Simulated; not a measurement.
# W2Al2B2, PBEsol: a self-consistent calculation at fixed positions

Program: an electronic-structure code (development build), plane waves with its own PAW datasets. The cell is strained, with displaced atoms. It was generated, and needn't be a real material.

## Input

Lengths are in Å, energies in eV and positions fractional. Keys for the starting density, mixing and convergence are left out.

```yaml
crystal:
  lattice:
    - [3.146046, 0.028469, -0.038479]
    - [1.511196, -7.042578, -0.170819]
    - [0.037282, -0.067626, -3.159278]
  atoms:
    - { symbol: W, position: [0.887267, 0.193379, 0.755597] }
    - { symbol: W, position: [0.106941, 0.829496, 0.258686] }
    - { symbol: Al, position: [0.322508, 0.395986, 0.223933] }
    - { symbol: Al, position: [0.701963, 0.606224, 0.764057] }
    - { symbol: B, position: [0.461491, 0.090723, 0.303559] }
    - { symbol: B, position: [0.534263, 0.920044, 0.706119] }
kpoints:
  mp_grid: { grid: [6, 3, 6], shift: [0.5, 0.0, 0.0] }
magnetization:
  spin_polarized: false
scf:
  occupations: { method: fermi_dirac, width: 0.0589 }
  lower_state_search: "off"
hamiltonian:
  pseudopotentials: { kind: paw }
  xc: pbesol
basis:
  ecutwfc: 420
```

## Result

- Free energy: -21868.7478 eV per cell, -3644.7913 eV per atom (its zero depends on the PAW datasets)
- Energy extrapolated to zero smearing: -21868.7404 eV per cell
- Valence electrons: 40
- k-points at the start of the run: 54
- Spin: not polarised

Electrons near each atom are the smooth valence density's integral over a sphere (radii in Å: W 1.40, Al 1.40, B 1.15). The spheres may overlap, only waves up to 11 Å⁻¹ are summed, and the values aren't ionic charges.

| Atom | Electrons |
|---|---|
| W 1 | 12.80 |
| W 2 | 12.78 |
| Al 3 | 2.72 |
| Al 4 | 2.59 |
| B 5 | 3.32 |
| B 6 | 3.31 |

Long-wave Fourier components of the smooth valence density, as its integral over the cell times exp(-iG·r), in electrons:

| h k l | d, Å | Re | Im |
|---|---|---|---|
| 0 1 0 | 7.051 | 11.0 | -0.87 |
| 0 2 0 | 3.526 | -9.25 | 1.54 |
| 0 0 1 | 3.156 | -0.93 | 0.04 |
| 1 0 0 | 3.082 | 8.42 | 0.21 |
| 1 1 0 | 3.058 | 10.5 | -0.64 |
| 0 1 1 | 2.929 | 10.2 | -1.43 |
| 0 1 -1 | 2.836 | -11.6 | 0.31 |
| 1 -1 0 | 2.637 | -4.44 | -0.42 |
| 1 2 0 | 2.592 | -1.34 | 0.07 |
| 0 2 1 | 2.404 | 6.48 | -1.36 |
| 0 3 0 | 2.350 | -9.73 | 2.14 |
| 0 2 -1 | 2.303 | -6.37 | 0.71 |
| 1 1 1 | 2.234 | 5.01 | -0.43 |
| 1 0 1 | 2.221 | -5.94 | 0.17 |

This state isn't known to be the ground state.
